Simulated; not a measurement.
# Ti4O6, r2SCAN: a self-consistent calculation at fixed positions

Program: an electronic-structure code (development build), plane waves with its own PAW datasets. The cell is strained, with displaced atoms. It was generated, and needn't be a real material.

## Input

Lengths are in Å, energies in eV and positions fractional. Keys for the starting density, mixing and convergence are left out.

```yaml
crystal:
  lattice:
    - [5.4511103, -0.07016159, -0.08945723]
    - [2.92371236, 4.56577815, -0.09510121]
    - [2.89163083, 1.54665458, 4.20046003]
  atoms:
    - { symbol: Ti, position: [0.11110286, 0.10691001, 0.07293094], spin: 1.0 }
    - { symbol: Ti, position: [0.39780755, 0.39323042, 0.38226672], spin: 1.0 }
    - { symbol: Ti, position: [0.9350676, 0.88960868, 0.89421903], spin: 1.0 }
    - { symbol: Ti, position: [0.58617538, 0.60280701, 0.59955589], spin: 1.0 }
    - { symbol: O, position: [0.70678387, 0.78211788, 0.25749684] }
    - { symbol: O, position: [0.2446084, 0.67852286, 0.80527326] }
    - { symbol: O, position: [0.80403514, 0.24665671, 0.70880791] }
    - { symbol: O, position: [0.31602683, 0.19100518, 0.73092289] }
    - { symbol: O, position: [0.73682751, 0.30401338, 0.20053019] }
    - { symbol: O, position: [0.19843412, 0.74599528, 0.29170391] }
kpoints:
  mp_grid: { grid: [4, 4, 4], shift: [0.0, 0.0, 0.5] }
magnetization:
  spin_polarized: true
scf:
  occupations: { method: gaussian, width: 0.0299 }
hamiltonian:
  pseudopotentials: { kind: paw }
  xc: r2scan
basis:
  ecutwfc: 500
```

## Result

- Free energy: -13418.0321 eV per cell, -1341.8032 eV per atom (its zero depends on the PAW datasets)
- Energy extrapolated to zero smearing: -13418.0321 eV per cell
- Valence electrons: 84
- k-points at the start of the run: 32
- Spin: collinear
- Total spin moment of the cell: about 0.0 μB

Electrons near each atom are the smooth valence density's integral over a sphere (radii in Å: Ti 1.40, O 0.95). The spheres may overlap, only waves up to 11 Å⁻¹ are summed, and the values aren't ionic charges. The spin moments are the program's own, from other spheres that don't overlap.

| Atom | Electrons | Spin moment, μB |
|---|---|---|
| Ti 1 | 14.59 | -0.03 |
| Ti 2 | 15.50 | 0.06 |
| Ti 3 | 15.34 | 0.02 |
| Ti 4 | 15.27 | -0.07 |
| O 5 | 6.30 | 0.01 |
| O 6 | 6.60 | 0.01 |
| O 7 | 6.20 | 0.01 |
| O 8 | 6.41 | -0.01 |
| O 9 | 6.28 | -0.01 |
| O 10 | 6.21 | -0.01 |

Long-wave Fourier components of the smooth valence density, as its integral over the cell times exp(-iG·r), in electrons:

| h k l | d, Å | Re | Im |
|---|---|---|---|
| 1 1 1 | 4.465 | 2.99 | 0.89 |
| 1 0 0 | 4.345 | -0.12 | -2.73 |
| 0 1 0 | 4.330 | -1.37 | -0.03 |
| 0 0 1 | 4.263 | 1.02 | 0.63 |
| 1 1 0 | 3.803 | 20.0 | 0.71 |
| 1 0 1 | 3.759 | 21.7 | 0.38 |
| 0 1 1 | 3.738 | 18.5 | 1.87 |
| 2 1 1 | 2.725 | -27.6 | 1.26 |
| 1 2 1 | 2.709 | -29.0 | -3.21 |
| 1 1 2 | 2.661 | -28.5 | -2.64 |
| 1 -1 0 | 2.640 | 17.6 | -2.40 |
| 0 1 -1 | 2.625 | 16.5 | -1.93 |
| 1 0 -1 | 2.624 | 17.6 | -3.20 |
| 2 2 1 | 2.334 | 0.34 | 3.51 |

This state isn't known to be the ground state.
